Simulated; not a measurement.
# O6VSr2Ni, HSE06: a self-consistent calculation at fixed positions

Program: an electronic-structure code (development build), plane waves with its own PAW datasets. The cell is a known structure type with other elements put in, at an estimated volume. It was generated, and needn't be a real material.

## Input

Lengths are in Å, energies in eV and positions fractional. Keys for the starting density, mixing and convergence are left out.

```yaml
crystal:
  lattice:
    - [0.0, 5.543665, 0.0]
    - [5.543665, 0.0, 0.0]
    - [2.771832, 2.771832, -3.946984]
  atoms:
    - { symbol: O, position: [0.227, 0.289, 0.0] }
    - { symbol: O, position: [0.289, 0.773, 0.0] }
    - { symbol: O, position: [0.773, 0.711, 0.0] }
    - { symbol: O, position: [0.711, 0.227, 0.0] }
    - { symbol: O, position: [0.255, 0.255, 0.49] }
    - { symbol: O, position: [0.745, 0.745, 0.51] }
    - { symbol: V, position: [0.5, 0.5, 0.0] }
    - { symbol: Sr, position: [0.75, 0.25, 0.5] }
    - { symbol: Sr, position: [0.25, 0.75, 0.5] }
    - { symbol: Ni, position: [0.0, 0.0, 0.0] }
kpoints:
  mp_grid: { grid: [2, 2, 3], shift: [0, 0, 0] }
magnetization:
  spin_polarized: false
scf:
  occupations: { method: fermi_dirac }
hamiltonian:
  pseudopotentials: { kind: paw }
  xc: hse06
basis:
  ecutwfc: 420
```

## Result

The hybrid ran on the mesh above. Its free energy and density were then corrected to a 4×4×5 mesh, by adding the change that a PBE run showed between the two meshes.

- Free energy: -19251.9578 eV per cell, -1925.1958 eV per atom (its zero depends on the PAW datasets)
- Valence electrons: 87
- k-points at the start of the run: 8
- Spin: not polarised

Electrons near each atom are the smooth valence density's integral over a sphere (radii in Å: O 0.95, V 1.40, Sr 1.40, Ni 1.38). The spheres may overlap, only waves up to 11 Å⁻¹ are summed, and the values aren't ionic charges.

| Atom | Electrons |
|---|---|
| O 1 | 5.68 |
| O 2 | 5.68 |
| O 3 | 5.68 |
| O 4 | 5.68 |
| O 5 | 5.68 |
| O 6 | 5.68 |
| V 7 | 13.30 |
| Sr 8 | 8.03 |
| Sr 9 | 8.03 |
| Ni 10 | 17.78 |

Long-wave Fourier components of the smooth valence density, as its integral over the cell times exp(-iG·r), in electrons:

| h k l | d, Å | Re | Im |
|---|---|---|---|
| 0 1 1 | 4.537 | 3.95 | 0.00 |
| 1 0 1 | 4.537 | 3.95 | 0.00 |
| 0 1 0 | 4.537 | 3.94 | 0.00 |
| 1 0 0 | 4.537 | 3.95 | 0.00 |
| 0 0 1 | 3.947 | 22.5 | 0.00 |
| 1 -1 0 | 3.920 | 21.7 | 0.00 |
| 1 1 1 | 3.920 | 21.7 | 0.00 |
| 1 1 2 | 2.781 | 19.7 | 0.00 |
| 1 -1 1 | 2.781 | 19.7 | 0.00 |
| 1 -1 -1 | 2.781 | 19.7 | 0.00 |
| 1 1 0 | 2.781 | 19.7 | 0.00 |
| 0 2 1 | 2.772 | 21.6 | 0.00 |
| 2 0 1 | 2.772 | 21.6 | 0.00 |
| 0 1 2 | 2.377 | 5.19 | 0.00 |

This state isn't known to be the ground state.
